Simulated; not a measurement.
# GeAg2S4Ba, PBE: a self-consistent calculation at fixed positions

Program: an electronic-structure code (development build), plane waves with its own PAW datasets. The cell is a slab in vacuum. It was generated, and needn't be a real material.

## Input

Lengths are in Å, energies in eV and positions fractional. Keys for the starting density, mixing and convergence are left out.

```yaml
crystal:
  lattice:
    - [6.065034, 0.0, 0.0]
    - [-2.7566, 5.575894, 0.0]
    - [0.0, 0.0, 21.10684743]
  atoms:
    - { symbol: Ge, position: [0.735012, 0.338001, 0.4838319] }
    - { symbol: Ag, position: [0.353074, 0.680805, 0.41814264] }
    - { symbol: Ag, position: [0.109061, 0.975526, 0.54654744] }
    - { symbol: S, position: [0.077451, 0.35242, 0.48577661] }
    - { symbol: S, position: [0.520491, 0.123766, 0.56939166] }
    - { symbol: S, position: [0.512232, 0.104358, 0.40271291] }
    - { symbol: S, position: [0.726553, 0.655674, 0.47301863] }
    - { symbol: Ba, position: [0.509678, 0.635138, 0.59728709] }
kpoints:
  mp_grid: { grid: [4, 3, 1], shift: [0.5, 0.0, 0.0] }
magnetization:
  spin_polarized: false
scf:
  occupations: { method: fermi_dirac }
  lower_state_search: "off"
hamiltonian:
  pseudopotentials: { kind: paw }
  xc: pbe
efield:
  axis: 3
  dipole_correction: true
basis:
  ecutwfc: 420
```

## Result

- Free energy: -29036.1169 eV per cell, -3629.5146 eV per atom (its zero depends on the PAW datasets)
- Energy extrapolated to zero smearing: -29036.0847 eV per cell
- Valence electrons: 86
- k-points at the start of the run: 6
- Spin: not polarised

Electrons near each atom are the smooth valence density's integral over a sphere (radii in Å: Ge 1.40, Ag 1.40, S 1.32, Ba 1.40). The spheres may overlap, only waves up to 11 Å⁻¹ are summed, and the values aren't ionic charges.

| Atom | Electrons |
|---|---|
| Ge 1 | 13.82 |
| Ag 2 | 18.03 |
| Ag 3 | 18.04 |
| S 4 | 5.54 |
| S 5 | 5.46 |
| S 6 | 5.29 |
| S 7 | 5.55 |
| Ba 8 | 7.36 |

Long-wave Fourier components of the smooth valence density, as its integral over the cell times exp(-iG·r), in electrons:

| h k l | d, Å | Re | Im |
|---|---|---|---|
| 0 0 1 | 21.107 | -78.1 | -2.25 |
| 0 0 2 | 10.553 | 57.4 | 3.81 |
| 0 0 3 | 7.036 | -31.5 | -4.03 |
| 0 1 0 | 5.576 | 0.44 | 6.04 |
| 1 0 0 | 5.437 | -11.0 | -7.72 |
| 0 1 1 | 5.391 | 2.31 | 2.23 |
| 0 1 -1 | 5.391 | -3.27 | -10.2 |
| 0 0 4 | 5.277 | 8.20 | 2.58 |
| 1 0 1 | 5.265 | 5.68 | 11.2 |
| 1 0 -1 | 5.265 | 9.46 | 0.60 |
| 1 -1 0 | 5.216 | -5.91 | -3.22 |
| 1 -1 1 | 5.064 | 12.1 | 14.9 |
| 1 -1 -1 | 5.064 | -1.92 | -5.80 |
| 0 1 2 | 4.930 | -4.62 | -13.8 |

This state isn't known to be the ground state.
